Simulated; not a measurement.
# Sb4As2S4, PBE: a self-consistent calculation at fixed positions

Program: an electronic-structure code (development build), plane waves with its own PAW datasets. The cell is disordered. It was generated, and needn't be a real material.

## Input

Lengths are in Å, energies in eV and positions fractional. Keys for the starting density, mixing and convergence are left out.

```yaml
crystal:
  lattice:
    - [7.512546, -0.397996, -1.000523]
    - [0.400841, 6.124154, 0.035059]
    - [-1.473006, -0.760207, 6.118275]
  atoms:
    - { symbol: Sb, position: [0.446112, 0.794189, 0.11399] }
    - { symbol: Sb, position: [0.269873, 0.344718, 0.768191] }
    - { symbol: Sb, position: [0.588223, 0.043301, 0.641099] }
    - { symbol: Sb, position: [0.027607, 0.918793, 0.798346] }
    - { symbol: As, position: [0.660556, 0.249238, 0.147664] }
    - { symbol: As, position: [0.876908, 0.765694, 0.24515] }
    - { symbol: S, position: [0.853792, 0.459733, 0.607136] }
    - { symbol: S, position: [0.460137, 0.472868, 0.447984] }
    - { symbol: S, position: [0.18945, 0.055718, 0.315804] }
    - { symbol: S, position: [0.002597, 0.370472, 0.053622] }
kpoints:
  mp_grid: { grid: [3, 3, 3], shift: [0.0, 0.0, 0.0] }
magnetization:
  spin_polarized: false
scf:
  occupations: { method: fermi_dirac }
  lower_state_search: "off"
hamiltonian:
  pseudopotentials: { kind: paw }
  xc: pbe
basis:
  ecutwfc: 420
```

## Result

- Free energy: -39253.2463 eV per cell, -3925.3246 eV per atom (its zero depends on the PAW datasets)
- Energy extrapolated to zero smearing: -39253.1182 eV per cell
- Valence electrons: 114
- k-points at the start of the run: 14
- Spin: not polarised

Electrons near each atom are the smooth valence density's integral over a sphere (radii in Å: Sb 1.40, As 1.40, S 1.32). The spheres may overlap, only waves up to 11 Å⁻¹ are summed, and the values aren't ionic charges.

| Atom | Electrons |
|---|---|
| Sb 1 | 12.84 |
| Sb 2 | 12.81 |
| Sb 3 | 12.80 |
| Sb 4 | 12.82 |
| As 5 | 13.54 |
| As 6 | 13.52 |
| S 7 | 4.97 |
| S 8 | 4.98 |
| S 9 | 5.02 |
| S 10 | 4.96 |

Long-wave Fourier components of the smooth valence density, as its integral over the cell times exp(-iG·r), in electrons:

| h k l | d, Å | Re | Im |
|---|---|---|---|
| 1 0 0 | 7.102 | -4.68 | 6.23 |
| 0 1 0 | 6.082 | 12.8 | -2.83 |
| 0 0 1 | 5.882 | 9.34 | -2.22 |
| 1 0 -1 | 5.603 | -14.4 | -8.55 |
| 1 -1 0 | 4.705 | 1.38 | -6.17 |
| 0 1 -1 | 4.543 | -13.7 | -1.50 |
| 1 1 0 | 4.538 | -2.76 | 15.2 |
| 1 1 -1 | 4.340 | 20.1 | -0.74 |
| 0 1 1 | 3.971 | 13.7 | 7.13 |
| 1 -1 -1 | 3.932 | 2.51 | -3.58 |
| 1 0 1 | 3.904 | 18.2 | 3.08 |
| 2 0 -1 | 3.665 | -7.39 | -0.03 |
| 2 0 0 | 3.551 | 10.3 | -0.11 |
| 1 -1 1 | 3.461 | -11.2 | 11.3 |

This state isn't known to be the ground state.
